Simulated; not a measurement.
# Si2RuCoLu, r2SCAN: a self-consistent calculation at fixed positions

Program: an electronic-structure code (development build), plane waves with its own PAW datasets. The cell is a crystal's, with a point defect. It was generated, and needn't be a real material.

## Input

Lengths are in Å, energies in eV and positions fractional. Keys for the starting density, mixing and convergence are left out.

```yaml
crystal:
  lattice:
    - [0.009986, 4.045559, 0.120378]
    - [4.089096, 0.009986, 0.010746]
    - [2.036948, 1.886708, -4.651657]
  atoms:
    - { symbol: Si, position: [0.373778, 0.396875, 0.255816] }
    - { symbol: Si, position: [0.628319, 0.591142, 0.780131] }
    - { symbol: Ru, position: [0.73763, 0.262927, 0.5111] }
    - { symbol: Co, position: [0.2663, 0.730514, 0.517087] }
    - { symbol: Lu, position: [0.008027, 0.992586, 0.021109] }
kpoints:
  mp_grid: { grid: [5, 5, 4], shift: [0.0, 0.0, 0.0] }
magnetization:
  spin_polarized: false
scf:
  occupations: { method: fermi_dirac }
  lower_state_search: "off"
hamiltonian:
  pseudopotentials: { kind: paw }
  xc: r2scan
basis:
  ecutwfc: 500
```

## Result

- Free energy: -27047.5785 eV per cell, -5409.5157 eV per atom (its zero depends on the PAW datasets)
- Energy extrapolated to zero smearing: -27047.5440 eV per cell
- Valence electrons: 66
- k-points at the start of the run: 51
- Spin: not polarised

Electrons near each atom are the smooth valence density's integral over a sphere (radii in Å: Si 1.40, Ru 1.40, Co 1.39, Lu 1.40). The spheres may overlap, only waves up to 11 Å⁻¹ are summed, and the values aren't ionic charges.

| Atom | Electrons |
|---|---|
| Si 1 | 4.05 |
| Si 2 | 3.96 |
| Ru 3 | 15.53 |
| Co 4 | 16.97 |
| Lu 5 | 22.84 |

Long-wave Fourier components of the smooth valence density, as its integral over the cell times exp(-iG·r), in electrons:

| h k l | d, Å | Re | Im |
|---|---|---|---|
| 0 0 1 | 4.711 | -6.68 | -0.31 |
| 1 0 0 | 3.796 | 14.4 | -3.34 |
| 0 1 0 | 3.758 | 13.6 | 3.15 |
| 0 1 1 | 3.744 | 18.8 | -4.05 |
| 1 0 1 | 3.635 | 19.0 | -0.95 |
| 1 1 1 | 2.881 | -3.13 | -0.67 |
| 1 -1 0 | 2.867 | -2.72 | -0.43 |
| 1 0 -1 | 2.554 | 17.4 | 4.79 |
| 1 1 0 | 2.510 | 34.8 | 0.15 |
| 0 1 -1 | 2.497 | 18.2 | -0.32 |
| 1 -1 -1 | 2.493 | 34.0 | 1.01 |
| 0 1 2 | 2.485 | 14.8 | 0.14 |
| 1 0 2 | 2.411 | 11.5 | -7.65 |
| 1 1 2 | 2.409 | 32.6 | -7.14 |

This state isn't known to be the ground state.
